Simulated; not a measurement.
# InSiTe3, r2SCAN: a self-consistent calculation at fixed positions

Program: an electronic-structure code (development build), plane waves with its own PAW datasets. The cell is disordered. It was generated, and needn't be a real material.

## Input

Lengths are in Å, energies in eV and positions fractional. Keys for the starting density, mixing and convergence are left out.

```yaml
crystal:
  lattice:
    - [6.848525, 0.795824, -0.618768]
    - [0.289767, 6.646479, 0.541767]
    - [-0.43256, -0.467462, 6.77654]
  atoms:
    - { symbol: In, position: [0.074484, 0.823327, 0.04851] }
    - { symbol: Si, position: [0.683916, 0.664592, 0.644588] }
    - { symbol: Te, position: [0.519801, 0.114515, 0.956986] }
    - { symbol: Te, position: [0.873, 0.123692, 0.516091] }
    - { symbol: Te, position: [0.308938, 0.367947, 0.418642] }
kpoints:
  mp_grid: { grid: [3, 3, 3], shift: [0.5, 0.5, 0.0] }
magnetization:
  spin_polarized: false
scf:
  occupations: { method: fermi_dirac }
  lower_state_search: "off"
hamiltonian:
  pseudopotentials: { kind: paw }
  xc: r2scan
basis:
  ecutwfc: 500
```

## Result

- Free energy: -27228.4174 eV per cell, -5445.6835 eV per atom (its zero depends on the PAW datasets)
- Energy extrapolated to zero smearing: -27228.2892 eV per cell
- Valence electrons: 65
- k-points at the start of the run: 14
- Spin: not polarised

Electrons near each atom are the smooth valence density's integral over a sphere (radii in Å: In 1.40, Si 1.40, Te 1.40). The spheres may overlap, only waves up to 11 Å⁻¹ are summed, and the values aren't ionic charges.

| Atom | Electrons |
|---|---|
| In 1 | 11.13 |
| Si 2 | 2.38 |
| Te 3 | 13.81 |
| Te 4 | 13.81 |
| Te 5 | 13.80 |

Long-wave Fourier components of the smooth valence density, as the integral over the cell of the density times exp(-iG·r), in electrons:

| h k l | d, Å | Re | Im |
|---|---|---|---|
| 1 0 0 | 6.752 | -0.46 | -3.69 |
| 0 0 1 | 6.715 | -3.83 | -2.76 |
| 0 1 0 | 6.595 | 14.7 | -17.1 |
| 1 0 -1 | 5.205 | 2.36 | 0.87 |
| 1 1 0 | 5.128 | 5.53 | 25.9 |
| 0 1 1 | 4.789 | 12.4 | 21.7 |
| 0 1 -1 | 4.626 | 12.5 | 10.7 |
| 1 0 1 | 4.415 | -17.1 | -5.93 |
| 1 -1 0 | 4.393 | 3.02 | -0.11 |
| 1 1 -1 | 4.281 | -12.8 | 6.81 |
| 1 -1 -1 | 3.915 | -19.3 | -23.1 |
| 1 1 1 | 3.897 | -1.37 | 3.64 |
| 1 -1 1 | 3.476 | -17.7 | -33.3 |
| 2 0 0 | 3.376 | 6.09 | 7.23 |

This state isn't known to be the ground state.
